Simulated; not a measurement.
# Br8Li2Fe2As2, a composed functional: a self-consistent calculation at fixed positions

Program: an electronic-structure code (development build), plane waves with its own PAW datasets. The cell is a known structure type with other elements put in, then strained and with its atoms displaced. It was generated, and needn't be a real material.

## Input

Lengths are in Å, energies in eV and positions fractional. Keys for the starting density, mixing and convergence are left out.

```yaml
crystal:
  lattice:
    - [3.689272, 5.519572, -0.052942]
    - [3.798006, -5.592307, -0.028513]
    - [0.090824, 0.018221, -8.218914]
  atoms:
    - { symbol: Br, position: [0.691241, 0.752863, 0.748801] }
    - { symbol: Br, position: [0.297413, 0.242828, 0.243686] }
    - { symbol: Br, position: [0.774535, 0.698007, 0.241655] }
    - { symbol: Br, position: [0.233248, 0.304475, 0.751881] }
    - { symbol: Li, position: [0.682464, 0.331415, 0.748188] }
    - { symbol: Li, position: [0.326633, 0.678373, 0.250179] }
    - { symbol: Fe, position: [0.996226, 0.992112, 0.999811] }
    - { symbol: Fe, position: [0.98644, 0.986602, 0.504527] }
    - { symbol: As, position: [0.344776, 0.649605, 0.752249] }
    - { symbol: As, position: [0.644886, 0.344068, 0.247591] }
    - { symbol: Br, position: [0.249789, 0.761936, 0.958868] }
    - { symbol: Br, position: [0.743993, 0.2411, 0.463781] }
    - { symbol: Br, position: [0.752032, 0.242032, 0.033257] }
    - { symbol: Br, position: [0.247311, 0.763772, 0.531856] }
kpoints:
  mp_grid: { grid: [3, 3, 3], shift: [0.5, 0.5, 0.0] }
magnetization:
  spin_polarized: false
scf:
  occupations: { method: fermi_dirac }
  lower_state_search: "off"
hamiltonian:
  pseudopotentials: { kind: paw }
  xc: { exchange: r2scan, correlation: pbe }
basis:
  ecutwfc: 500
```

## Result

- Free energy: -41435.0409 eV per cell, -2959.6458 eV per atom (its zero depends on the PAW datasets)
- Energy extrapolated to zero smearing: -41434.8349 eV per cell
- Valence electrons: 124
- k-points at the start of the run: 14
- Spin: not polarised

Electrons near each atom are the smooth valence density's integral over a sphere (radii in Å: Br 1.40, Li 1.40, Fe 1.40, As 1.40). The spheres may overlap, only waves up to 11 Å⁻¹ are summed, and the values aren't ionic charges.

| Atom | Electrons |
|---|---|
| Br 1 | 6.38 |
| Br 2 | 6.35 |
| Br 3 | 6.31 |
| Br 4 | 6.34 |
| Li 5 | 2.53 |
| Li 6 | 2.49 |
| Fe 7 | 15.09 |
| Fe 8 | 15.06 |
| As 9 | 15.27 |
| As 10 | 15.19 |
| Br 11 | 6.51 |
| Br 12 | 6.44 |
| Br 13 | 6.44 |
| Br 14 | 6.40 |

Long-wave Fourier components of the smooth valence density, as its integral over the cell times exp(-iG·r), in electrons:

| h k l | d, Å | Re | Im |
|---|---|---|---|
| 0 0 1 | 8.217 | 0.89 | 0.60 |
| 0 1 0 | 6.265 | 9.89 | 1.73 |
| 1 0 0 | 6.152 | 9.23 | 0.97 |
| 1 -1 0 | 5.555 | 15.8 | -0.96 |
| 0 1 1 | 5.020 | -22.0 | -0.92 |
| 1 0 1 | 4.974 | 21.2 | -0.12 |
| 0 1 -1 | 4.945 | 21.2 | -0.36 |
| 1 0 -1 | 4.877 | -21.0 | -1.43 |
| 1 -1 1 | 4.612 | -26.8 | -0.17 |
| 1 -1 -1 | 4.592 | 27.6 | -0.20 |
| 0 0 2 | 4.109 | -2.70 | -0.95 |
| 1 1 0 | 3.742 | 52.3 | 3.88 |
| 0 1 2 | 3.461 | 41.2 | 1.18 |
| 1 0 2 | 3.450 | 41.4 | 1.19 |

This state isn't known to be the ground state.
